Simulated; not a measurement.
# BrBi2O4Yb, r2SCAN: a self-consistent calculation at fixed positions

Program: an electronic-structure code (development build), plane waves with its own PAW datasets. The cell is strained, with displaced atoms. It was generated, and needn't be a real material.

## Input

Lengths are in Å, energies in eV and positions fractional. Keys for the starting density, mixing and convergence are left out.

```yaml
crystal:
  lattice:
    - [3.785803, -0.036796, -0.090065]
    - [-0.036796, 3.772455, -0.08144]
    - [-0.213643, -0.193184, 8.367203]
  atoms:
    - { symbol: Br, position: [0.001609, 0.997395, 0.503797] }
    - { symbol: Bi, position: [0.498229, 0.504206, 0.728752] }
    - { symbol: Bi, position: [0.503044, 0.489768, 0.270397] }
    - { symbol: O, position: [0.503576, 0.007389, 0.850115] }
    - { symbol: O, position: [0.997744, 0.49432, 0.850144] }
    - { symbol: O, position: [0.50831, 0.99167, 0.152413] }
    - { symbol: O, position: [0.007567, 0.510481, 0.159133] }
    - { symbol: Yb, position: [0.993621, 0.988723, 0.996878] }
kpoints:
  mp_grid: { grid: [5, 5, 2], shift: [0.5, 0.5, 0.5] }
magnetization:
  spin_polarized: true
scf:
  occupations: { method: fermi_dirac }
hamiltonian:
  pseudopotentials: { kind: paw }
  xc: r2scan
basis:
  ecutwfc: 500
```

## Result

- Free energy: -43699.7374 eV per cell, -5462.4672 eV per atom (its zero depends on the PAW datasets)
- Energy extrapolated to zero smearing: -43699.7321 eV per cell
- Valence electrons: 85
- k-points at the start of the run: 25
- Spin: collinear
- Total spin moment of the cell: about 1.0 μB

Electrons near each atom are the smooth valence density's integral over a sphere (radii in Å: Br 1.40, Bi 1.40, O 0.95, Yb 1.40). The spheres may overlap, only waves up to 11 Å⁻¹ are summed, and the values aren't ionic charges. The spin moments are the program's own, from other spheres that don't overlap.

| Atom | Electrons | Spin moment, μB |
|---|---|---|
| Br 1 | 6.19 | 0.00 |
| Bi 2 | 12.94 | 0.00 |
| Bi 3 | 13.01 | 0.00 |
| O 4 | 5.85 | 0.02 |
| O 5 | 5.84 | 0.02 |
| O 6 | 5.84 | 0.02 |
| O 7 | 5.84 | 0.02 |
| Yb 8 | 22.22 | 0.91 |

Long-wave Fourier components of the smooth valence density, as the integral over the cell of the density times exp(-iG·r), in electrons:

| h k l | d, Å | Re | Im |
|---|---|---|---|
| 0 0 1 | 8.354 | 26.0 | 0.32 |
| 0 0 2 | 4.177 | -3.45 | 0.71 |
| 1 0 0 | 3.782 | 3.27 | 0.98 |
| 0 1 0 | 3.769 | 3.26 | 1.19 |
| 1 0 -1 | 3.512 | 16.2 | 0.54 |
| 0 1 -1 | 3.495 | 16.7 | 0.78 |
| 1 0 1 | 3.382 | 16.4 | 1.16 |
| 0 1 1 | 3.378 | 16.5 | 1.84 |
| 1 0 -2 | 2.876 | 33.0 | -0.19 |
| 0 1 -2 | 2.864 | 32.3 | 0.93 |
| 0 0 3 | 2.784 | 2.11 | 2.08 |
| 0 1 2 | 2.737 | 32.7 | 1.70 |
| 1 0 2 | 2.736 | 30.9 | 1.17 |
| 1 -1 0 | 2.698 | 14.5 | -0.50 |

This state isn't known to be the ground state.
